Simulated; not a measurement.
# Ba2Ti2O6, r2SCAN +U: a self-consistent calculation at fixed positions

Program: an electronic-structure code (development build), plane waves with its own PAW datasets. The cell matches entry 2100860 of the Crystallography Open Database, at 1.018 times its volume per atom.

## Input

Lengths are in Å, energies in eV and positions fractional. Keys for the starting density, mixing and convergence are left out.

```yaml
crystal:
  lattice:
    - [4.02379821, 4.02379821, 0.0]
    - [0.0, 4.02379821, 4.04210741]
    - [4.02379821, 0.0, 4.04210741]
  atoms:
    - { symbol: Ba, position: [0.0, 0.0, 0.0] }
    - { symbol: Ba, position: [0.5, 0.5, 0.5] }
    - { symbol: Ti, position: [0.25, 0.25, 0.25] }
    - { symbol: Ti, position: [0.75, 0.75, 0.75] }
    - { symbol: O, position: [0.0, 0.5, 0.5] }
    - { symbol: O, position: [0.5, 0.0, 0.0] }
    - { symbol: O, position: [0.0, 0.0, 0.5] }
    - { symbol: O, position: [0.5, 0.5, 0.0] }
    - { symbol: O, position: [0.0, 0.5, 0.0] }
    - { symbol: O, position: [0.5, 0.0, 0.5] }
kpoints:
  mp_grid: { grid: [4, 4, 4], shift: [0.0, 0.5, 0.5] }
magnetization:
  spin_polarized: false
scf:
  occupations: { method: gaussian, width: 0.015 }
hamiltonian:
  pseudopotentials: { kind: paw }
  xc: r2scan
  hubbard: { projectors: atomic, sites: [{ species: Ti, l: d, u_eff: 1.43 }] }
basis:
  ecutwfc: 500
```

## Result

- Free energy: -20364.3257 eV per cell, -2036.4326 eV per atom (its zero depends on the PAW datasets)
- Energy extrapolated to zero smearing: -20364.3257 eV per cell
- Valence electrons: 80
- k-points at the start of the run: 11
- Spin: not polarised

Electrons near each atom are the smooth valence density's integral over a sphere (radii in Å: Ba 1.40, Ti 1.40, O 0.95). The spheres may overlap, only waves up to 11 Å⁻¹ are summed, and the values aren't ionic charges.

| Atom | Electrons |
|---|---|
| Ba 1 | 7.43 |
| Ba 2 | 7.43 |
| Ti 3 | 11.49 |
| Ti 4 | 11.49 |
| O 5 | 5.73 |
| O 6 | 5.73 |
| O 7 | 5.73 |
| O 8 | 5.73 |
| O 9 | 5.73 |
| O 10 | 5.73 |

Eigenvalues of the Hubbard occupation matrices (for one spin):

- Ti 3 3d: 0.29 0.29 0.29 0.46 0.46
- Ti 4 3d: 0.29 0.29 0.29 0.46 0.46

Long-wave Fourier components of the smooth valence density, as its integral over the cell times exp(-iG·r), in electrons:

| h k l | d, Å | Re | Im |
|---|---|---|---|
| 0 1 1 | 4.042 | -17.0 | 0.00 |
| 1 0 1 | 4.024 | -17.0 | 0.00 |
| 1 1 0 | 4.024 | -17.0 | 0.00 |
| 1 0 -1 | 2.852 | 11.0 | 0.00 |
| 1 1 2 | 2.852 | 11.0 | 0.00 |
| 1 2 1 | 2.852 | 11.0 | 0.00 |
| 1 -1 0 | 2.852 | 11.0 | 0.00 |
| 0 1 -1 | 2.845 | 11.0 | 0.00 |
| 2 1 1 | 2.845 | 11.0 | 0.00 |
| 0 0 2 | 2.327 | 14.4 | 0.00 |
| 0 2 0 | 2.327 | 14.4 | 0.00 |
| 2 0 0 | 2.327 | 14.4 | 0.00 |
| 2 2 2 | 2.327 | 14.4 | 0.00 |
| 0 2 2 | 2.021 | 30.2 | 0.00 |

This state isn't known to be the ground state.
